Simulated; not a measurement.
# O, ωPBEh: a self-consistent calculation at fixed positions

Program: an electronic-structure code (development build), plane waves with its own PAW datasets. The system is an isolated atom, molecule or cluster in a periodic box.

## Input

Lengths are in Å, energies in eV and positions fractional. Keys for the starting density, mixing and convergence are left out.

```yaml
crystal:
  lattice:
    - [8.158208, 0.0, 0.0]
    - [0.0, 7.808954, 0.0]
    - [0.0, 0.0, 7.970827]
  atoms:
    - { symbol: O, position: [0.5, 0.5, 0.5], spin: 2.0 }
kpoints:
  mp_grid: { grid: [1, 1, 1], shift: [0, 0, 0] }
magnetization:
  spin_polarized: true
scf:
  occupations: { method: gaussian, width: 0.0682 }
hamiltonian:
  pseudopotentials: { kind: paw }
  xc: wpbeh
basis:
  ecutwfc: 420
```

## Result

- Free energy: -562.2700 eV per cell, -562.2700 eV per atom (its zero depends on the PAW datasets)
- Valence electrons: 6
- k-points at the start of the run: 1
- Spin: collinear
- Total spin moment of the cell: about 2.0 μB

Electrons near each atom are the smooth valence density's integral over a sphere (radii in Å: O 0.95). The spheres may overlap, only waves up to 11 Å⁻¹ are summed, and the values aren't ionic charges. The spin moments are the program's own, from other spheres that don't overlap.

| Atom | Electrons | Spin moment, μB |
|---|---|---|
| O 1 | 5.04 | 2.00 |

Long-wave Fourier components of the smooth valence density, as its integral over the cell times exp(-iG·r), in electrons:

| h k l | d, Å | Re | Im |
|---|---|---|---|
| 1 0 0 | 8.158 | -5.72 | 0.00 |
| 0 0 1 | 7.971 | -5.63 | 0.00 |
| 0 1 0 | 7.809 | -5.70 | 0.00 |
| 1 0 1 | 5.701 | 5.38 | 0.00 |
| 1 0 -1 | 5.701 | 5.38 | 0.00 |
| 1 1 0 | 5.641 | 5.44 | 0.00 |
| 1 -1 0 | 5.641 | 5.44 | 0.00 |
| 0 1 1 | 5.578 | 5.36 | 0.00 |
| 0 1 -1 | 5.578 | 5.36 | 0.00 |
| 1 1 1 | 4.605 | -5.12 | 0.00 |
| 1 1 -1 | 4.605 | -5.12 | 0.00 |
| 1 -1 1 | 4.605 | -5.12 | 0.00 |
| 1 -1 -1 | 4.605 | -5.12 | 0.00 |
| 2 0 0 | 4.079 | 4.99 | 0.00 |

This state isn't known to be the ground state.
